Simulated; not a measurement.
# I2O4Sr2Hg2, r2SCAN: a self-consistent calculation at fixed positions

Program: an electronic-structure code (development build), plane waves with its own PAW datasets. The cell is a known structure type with other elements put in, at an estimated volume. It was generated, and needn't be a real material.

## Input

Lengths are in Å, energies in eV and positions fractional. Keys for the starting density, mixing and convergence are left out.

```yaml
crystal:
  lattice:
    - [5.71286, 0.0, 0.0]
    - [2.85643, -6.583462, 0.0]
    - [0.0, 0.0, -5.580553]
  atoms:
    - { symbol: I, position: [0.7445, 0.511, 0.75] }
    - { symbol: I, position: [0.2555, 0.489, 0.25] }
    - { symbol: O, position: [0.247, 0.0, 0.0] }
    - { symbol: O, position: [0.753, 0.0, 0.5] }
    - { symbol: O, position: [0.753, 0.0, 0.0] }
    - { symbol: O, position: [0.247, 0.0, 0.5] }
    - { symbol: Sr, position: [0.405, 0.19, 0.75] }
    - { symbol: Sr, position: [0.595, 0.81, 0.25] }
    - { symbol: Hg, position: [0.0739, 0.8522, 0.75] }
    - { symbol: Hg, position: [0.9261, 0.1478, 0.25] }
kpoints:
  mp_grid: { grid: [4, 3, 3], shift: [0.0, 0.5, 0.0] }
magnetization:
  spin_polarized: false
scf:
  occupations: { method: fermi_dirac }
  lower_state_search: "off"
hamiltonian:
  pseudopotentials: { kind: paw }
  xc: r2scan
basis:
  ecutwfc: 500
```

## Result

- Free energy: -52097.2404 eV per cell, -5209.7240 eV per atom (its zero depends on the PAW datasets)
- Energy extrapolated to zero smearing: -52097.1469 eV per cell
- Valence electrons: 118
- k-points at the start of the run: 14
- Spin: not polarised

Electrons near each atom are the smooth valence density's integral over a sphere (radii in Å: I 1.40, O 0.95, Sr 1.40, Hg 1.40). The spheres may overlap, only waves up to 11 Å⁻¹ are summed, and the values aren't ionic charges.

| Atom | Electrons |
|---|---|
| I 1 | 15.14 |
| I 2 | 15.14 |
| O 3 | 5.60 |
| O 4 | 5.60 |
| O 5 | 5.60 |
| O 6 | 5.60 |
| Sr 7 | 8.20 |
| Sr 8 | 8.20 |
| Hg 9 | 18.53 |
| Hg 10 | 18.53 |

Long-wave Fourier components of the smooth valence density, as its integral over the cell times exp(-iG·r), in electrons:

| h k l | d, Å | Re | Im |
|---|---|---|---|
| 0 1 0 | 6.583 | 20.3 | 0.00 |
| 1 0 0 | 5.241 | 17.2 | 0.00 |
| 1 1 0 | 5.241 | 17.2 | 0.00 |
| 0 1 1 | 4.257 | -14.4 | 0.00 |
| 0 1 -1 | 4.257 | 14.4 | 0.00 |
| 1 0 1 | 3.820 | -4.45 | 0.00 |
| 1 0 -1 | 3.820 | 4.45 | 0.00 |
| 1 1 1 | 3.820 | 4.45 | 0.00 |
| 1 1 -1 | 3.820 | -4.45 | 0.00 |
| 1 2 0 | 3.480 | 9.92 | 0.00 |
| 1 -1 0 | 3.480 | 9.92 | 0.00 |
| 0 2 0 | 3.292 | 25.5 | 0.00 |
| 1 2 1 | 2.953 | -53.1 | 0.00 |
| 1 2 -1 | 2.953 | 53.1 | 0.00 |

This state isn't known to be the ground state.
